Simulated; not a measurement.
# Te2Rh2, r2SCAN: a self-consistent calculation at fixed positions

Program: an electronic-structure code (development build), plane waves with its own PAW datasets. The cell matches entry 4124647 of the Crystallography Open Database, at 1.024 times its volume per atom.

## Input

Lengths are in Å, energies in eV and positions fractional. Keys for the starting density, mixing and convergence are left out.

```yaml
crystal:
  lattice:
    - [4.02136211, 0.0, 0.0]
    - [-2.01068105, 3.48260037, 0.0]
    - [0.0, 0.0, 5.7044886]
  atoms:
    - { symbol: Te, position: [0.3333, 0.6667, 0.25] }
    - { symbol: Te, position: [0.6666, 0.3333, 0.75] }
    - { symbol: Rh, position: [0.0, 0.0, 0.0] }
    - { symbol: Rh, position: [0.0, 0.0, 0.5] }
kpoints:
  mp_grid: { grid: [5, 5, 3], shift: [0.0, 0.0, 0.0] }
magnetization:
  spin_polarized: false
scf:
  occupations: { method: fermi_dirac }
  lower_state_search: "off"
hamiltonian:
  pseudopotentials: { kind: paw }
  xc: r2scan
basis:
  ecutwfc: 500
```

## Result

- Free energy: -26821.5868 eV per cell, -6705.3967 eV per atom (its zero depends on the PAW datasets)
- Energy extrapolated to zero smearing: -26821.5387 eV per cell
- Valence electrons: 66
- k-points at the start of the run: 18
- Spin: not polarised

Electrons near each atom are the smooth valence density's integral over a sphere (radii in Å: Te 1.40, Rh 1.40). The spheres may overlap, only waves up to 11 Å⁻¹ are summed, and the values aren't ionic charges.

| Atom | Electrons |
|---|---|
| Te 1 | 14.20 |
| Te 2 | 14.20 |
| Rh 3 | 16.39 |
| Rh 4 | 16.39 |

Long-wave Fourier components of the smooth valence density, as its integral over the cell times exp(-iG·r), in electrons:

| h k l | d, Å | Re | Im |
|---|---|---|---|
| 1 -1 0 | 3.483 | 13.5 | 0.00 |
| 1 0 0 | 3.483 | 13.5 | 0.00 |
| 0 1 0 | 3.483 | 13.5 | 0.00 |
| 1 0 1 | 2.972 | -16.0 | -0.01 |
| 1 0 -1 | 2.972 | 16.0 | 0.01 |
| 1 -1 1 | 2.972 | 16.0 | 0.01 |
| 1 -1 -1 | 2.972 | -16.0 | -0.01 |
| 0 1 1 | 2.972 | 16.1 | 0.00 |
| 0 1 -1 | 2.972 | -16.1 | 0.00 |
| 0 0 2 | 2.852 | 2.81 | 0.00 |
| 1 0 2 | 2.207 | 22.2 | 0.00 |
| 1 0 -2 | 2.207 | 22.2 | 0.00 |
| 1 -1 2 | 2.207 | 22.2 | 0.00 |
| 1 -1 -2 | 2.207 | 22.2 | 0.00 |

This state isn't known to be the ground state.
